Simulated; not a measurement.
# COSiNSH5, CAM-B3LYP: a self-consistent calculation at fixed positions

Program: an electronic-structure code (development build), plane waves with its own PAW datasets. The system is an isolated atom, molecule or cluster in a periodic box.

## Input

Lengths are in Å, energies in eV and positions fractional. Keys for the starting density, mixing and convergence are left out.

```yaml
crystal:
  lattice:
    - [15.51266, 0.0, 0.0]
    - [0.0, 14.606745, 0.0]
    - [0.0, 0.0, 14.30978]
  atoms:
    - { symbol: C, position: [0.424585219, 0.549366168, 0.537729684] }
    - { symbol: O, position: [0.505607302, 0.595100203, 0.545073314] }
    - { symbol: Si, position: [0.571562103, 0.527172011, 0.466946805] }
    - { symbol: "N", position: [0.503123863, 0.458583192, 0.405902841] }
    - { symbol: S, position: [0.401282982, 0.49717435, 0.433096631] }
    - { symbol: H, position: [0.423590763, 0.49389087, 0.594097159] }
    - { symbol: H, position: [0.374428388, 0.602349445, 0.565636634] }
    - { symbol: H, position: [0.619715878, 0.591554981, 0.414175565] }
    - { symbol: H, position: [0.625571612, 0.478638072, 0.531496148] }
    - { symbol: H, position: [0.506089665, 0.397650555, 0.433182534] }
kpoints:
  mp_grid: { grid: [1, 1, 1], shift: [0, 0, 0] }
magnetization:
  spin_polarized: false
scf:
  occupations: { method: methfessel_paxton, width: 0.0741 }
hamiltonian:
  pseudopotentials: { kind: paw }
  xc: cam_b3lyp
basis:
  ecutwfc: 420
```

## Result

- Free energy: -2831.4169 eV per cell, -283.1417 eV per atom (its zero depends on the PAW datasets)
- Valence electrons: 30
- k-points at the start of the run: 1
- Spin: not polarised

Electrons near each atom are the smooth valence density's integral over a sphere (radii in Å: C 1.06, O 0.95, Si 1.40, N 1.02, S 1.32, H 0.66). The spheres may overlap, only waves up to 11 Å⁻¹ are summed, and the values aren't ionic charges.

| Atom | Electrons |
|---|---|
| C 1 | 4.65 |
| O 2 | 5.86 |
| Si 3 | 4.83 |
| N 4 | 5.42 |
| S 5 | 5.95 |
| H 6 | 0.84 |
| H 7 | 0.79 |
| H 8 | 0.78 |
| H 9 | 0.77 |
| H 10 | 1.05 |

Long-wave Fourier components of the smooth valence density, as its integral over the cell times exp(-iG·r), in electrons:

| h k l | d, Å | Re | Im |
|---|---|---|---|
| 1 0 0 | 15.513 | -26.5 | -2.97 |
| 0 1 0 | 14.607 | -27.2 | 4.29 |
| 0 0 1 | 14.310 | -26.9 | -3.10 |
| 1 1 0 | 10.634 | 24.1 | -0.93 |
| 1 -1 0 | 10.634 | 23.7 | 6.65 |
| 1 0 1 | 10.518 | 23.7 | 5.26 |
| 1 0 -1 | 10.518 | 23.6 | -0.07 |
| 0 1 1 | 10.222 | 22.3 | -1.02 |
| 0 1 -1 | 10.222 | 26.2 | -7.29 |
| 1 1 1 | 8.536 | -19.6 | -1.03 |
| 1 1 -1 | 8.536 | -23.6 | 3.47 |
| 1 -1 1 | 8.536 | -23.0 | -9.40 |
| 1 -1 -1 | 8.536 | -19.3 | -3.03 |
| 2 0 0 | 7.756 | 17.9 | 4.57 |

This state isn't known to be the ground state.
